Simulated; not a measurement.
# CsTlCl3, r2SCAN with spin-orbit coupling: a self-consistent calculation at fixed positions

Program: an electronic-structure code (development build), plane waves with its own PAW datasets. The cell is a known structure type with other elements put in, then strained and with its atoms displaced. It was generated, and needn't be a real material.

## Input

Lengths are in Å, energies in eV and positions fractional. Keys for the starting density, mixing and convergence are left out.

```yaml
crystal:
  lattice:
    - [5.659044, -0.015462, -0.052116]
    - [-0.015462, 5.612252, 0.014609]
    - [-0.052116, 0.014609, 5.622806]
  atoms:
    - { symbol: Cs, position: [0.983868, 0.023533, 0.981601] }
    - { symbol: Tl, position: [0.59763, 0.487341, 0.493385] }
    - { symbol: Cl, position: [0.011391, 0.495017, 0.514123] }
    - { symbol: Cl, position: [0.501847, 0.987018, 0.543884] }
    - { symbol: Cl, position: [0.505621, 0.49471, 0.006346] }
kpoints:
  mp_grid: { grid: [3, 3, 3], shift: [0.5, 0.0, 0.0] }
magnetization:
  noncollinear: true
  spin_orbit: true
scf:
  occupations: { method: gaussian, width: 0.2601 }
hamiltonian:
  pseudopotentials: { kind: paw_fr }
  xc: r2scan
basis:
  ecutwfc: 500
```

## Result

- Free energy: -20355.2548 eV per cell, -4071.0510 eV per atom (its zero depends on the PAW datasets)
- Energy extrapolated to zero smearing: -20355.2330 eV per cell
- Valence electrons: 43
- k-points at the start of the run: 14
- Spin: spinor wavefunctions, with every site's spin moment under 0.01 μB

Electrons near each atom are the smooth valence density's integral over a sphere (radii in Å: Cs 1.40, Tl 1.40, Cl 1.28). The spheres may overlap, only waves up to 11 Å⁻¹ are summed, and the values aren't ionic charges.

| Atom | Electrons |
|---|---|
| Cs 1 | 6.66 |
| Tl 2 | 11.22 |
| Cl 3 | 6.25 |
| Cl 4 | 6.16 |
| Cl 5 | 6.17 |

Long-wave Fourier components of the smooth valence density, as its integral over the cell times exp(-iG·r), in electrons:

| h k l | d, Å | Re | Im |
|---|---|---|---|
| 1 0 0 | 5.658 | -8.31 | 6.48 |
| 0 0 1 | 5.622 | -9.81 | 2.18 |
| 0 1 0 | 5.612 | -10.1 | -1.65 |
| 1 0 -1 | 4.025 | 6.65 | -4.26 |
| 1 -1 0 | 3.995 | 6.43 | -3.83 |
| 0 1 1 | 3.982 | 8.50 | 1.61 |
| 1 1 0 | 3.974 | 7.32 | -4.80 |
| 0 1 -1 | 3.962 | 8.56 | -2.34 |
| 1 0 1 | 3.952 | 6.85 | -3.93 |
| 1 -1 -1 | 3.283 | 9.73 | 6.07 |
| 1 1 -1 | 3.259 | 8.72 | 5.18 |
| 1 -1 1 | 3.231 | 8.61 | 3.15 |
| 1 1 1 | 3.231 | 8.43 | 2.28 |
| 2 0 0 | 2.829 | 14.4 | -6.31 |

This state isn't known to be the ground state.
